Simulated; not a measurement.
# Cu4Ca4S8O, a composed functional: a self-consistent calculation at fixed positions

Program: an electronic-structure code (development build), plane waves with its own PAW datasets. The cell is a crystal's, with a point defect. It was generated, and needn't be a real material.

## Input

Lengths are in Å, energies in eV and positions fractional. Keys for the starting density, mixing and convergence are left out.

```yaml
crystal:
  lattice:
    - [-3.008959, 8.139272, 5.450024]
    - [5.449591, -0.114959, -0.111463]
    - [2.779041, 2.629862, -5.440163]
  atoms:
    - { symbol: Cu, position: [0.003968, 0.008811, 0.00606] }
    - { symbol: Cu, position: [0.502062, 0.994339, 0.495177] }
    - { symbol: Cu, position: [0.370414, 0.249855, 0.85527] }
    - { symbol: Cu, position: [0.877223, 0.258013, 0.366917] }
    - { symbol: Ca, position: [0.24573, 0.499709, 0.25702] }
    - { symbol: Ca, position: [0.750894, 0.507916, 0.752381] }
    - { symbol: Ca, position: [0.122874, 0.728777, 0.640629] }
    - { symbol: Ca, position: [0.630202, 0.762165, 0.130423] }
    - { symbol: S, position: [0.175617, 0.317915, 0.942675] }
    - { symbol: S, position: [0.693109, 0.336806, 0.429072] }
    - { symbol: S, position: [0.332624, 0.13208, 0.591568] }
    - { symbol: S, position: [0.83837, 0.131429, 0.087881] }
    - { symbol: S, position: [0.433938, 0.917797, 0.182127] }
    - { symbol: S, position: [0.929342, 0.923484, 0.683852] }
    - { symbol: S, position: [0.03176, 0.642872, 0.281034] }
    - { symbol: S, position: [0.528047, 0.611816, 0.795982] }
    - { symbol: O, position: [0.110873, 0.180364, 0.716896] }
kpoints:
  mp_grid: { grid: [2, 4, 3], shift: [0.5, 0.0, 0.0] }
magnetization:
  spin_polarized: false
scf:
  occupations: { method: gaussian, width: 0.0627 }
  lower_state_search: "off"
hamiltonian:
  pseudopotentials: { kind: paw }
  xc: { exchange: r2scan, correlation: pbesol }
basis:
  ecutwfc: 500
```

## Result

- Free energy: -41692.0334 eV per cell, -2452.4726 eV per atom (its zero depends on the PAW datasets)
- Energy extrapolated to zero smearing: -41692.0168 eV per cell
- Valence electrons: 170
- k-points at the start of the run: 12
- Spin: not polarised

Electrons near each atom are the smooth valence density's integral over a sphere (radii in Å: Cu 1.40, Ca 1.40, S 1.32, O 0.95). The spheres may overlap, only waves up to 11 Å⁻¹ are summed, and the values aren't ionic charges.

| Atom | Electrons |
|---|---|
| Cu 1 | 19.43 |
| Cu 2 | 18.86 |
| Cu 3 | 19.25 |
| Cu 4 | 19.19 |
| Ca 5 | 8.76 |
| Ca 6 | 8.77 |
| Ca 7 | 8.78 |
| Ca 8 | 8.79 |
| S 9 | 5.96 |
| S 10 | 5.60 |
| S 11 | 5.72 |
| S 12 | 5.69 |
| S 13 | 5.61 |
| S 14 | 5.67 |
| S 15 | 5.74 |
| S 16 | 5.68 |
| O 17 | 5.61 |

Long-wave Fourier components of the smooth valence density, as its integral over the cell times exp(-iG·r), in electrons:

| h k l | d, Å | Re | Im |
|---|---|---|---|
| 1 0 0 | 9.629 | 6.18 | -3.98 |
| 0 0 1 | 5.970 | -1.31 | 4.81 |
| 1 0 -1 | 5.383 | -4.77 | -1.09 |
| 1 -1 -1 | 4.940 | 21.1 | -28.5 |
| 2 0 0 | 4.814 | 22.6 | 16.7 |
| 1 0 1 | 4.812 | 29.4 | -18.5 |
| 0 1 0 | 4.779 | 23.0 | -27.1 |
| 1 -1 0 | 4.778 | 4.43 | 3.94 |
| 0 1 1 | 4.698 | 6.78 | 1.08 |
| 2 -1 -1 | 4.144 | -0.98 | -0.91 |
| 2 0 -1 | 3.999 | -3.62 | -0.24 |
| 1 1 0 | 3.912 | -3.48 | -6.85 |
| 2 -1 0 | 3.910 | 4.67 | -2.75 |
| 1 1 1 | 3.748 | 4.73 | -4.35 |

This state isn't known to be the ground state.
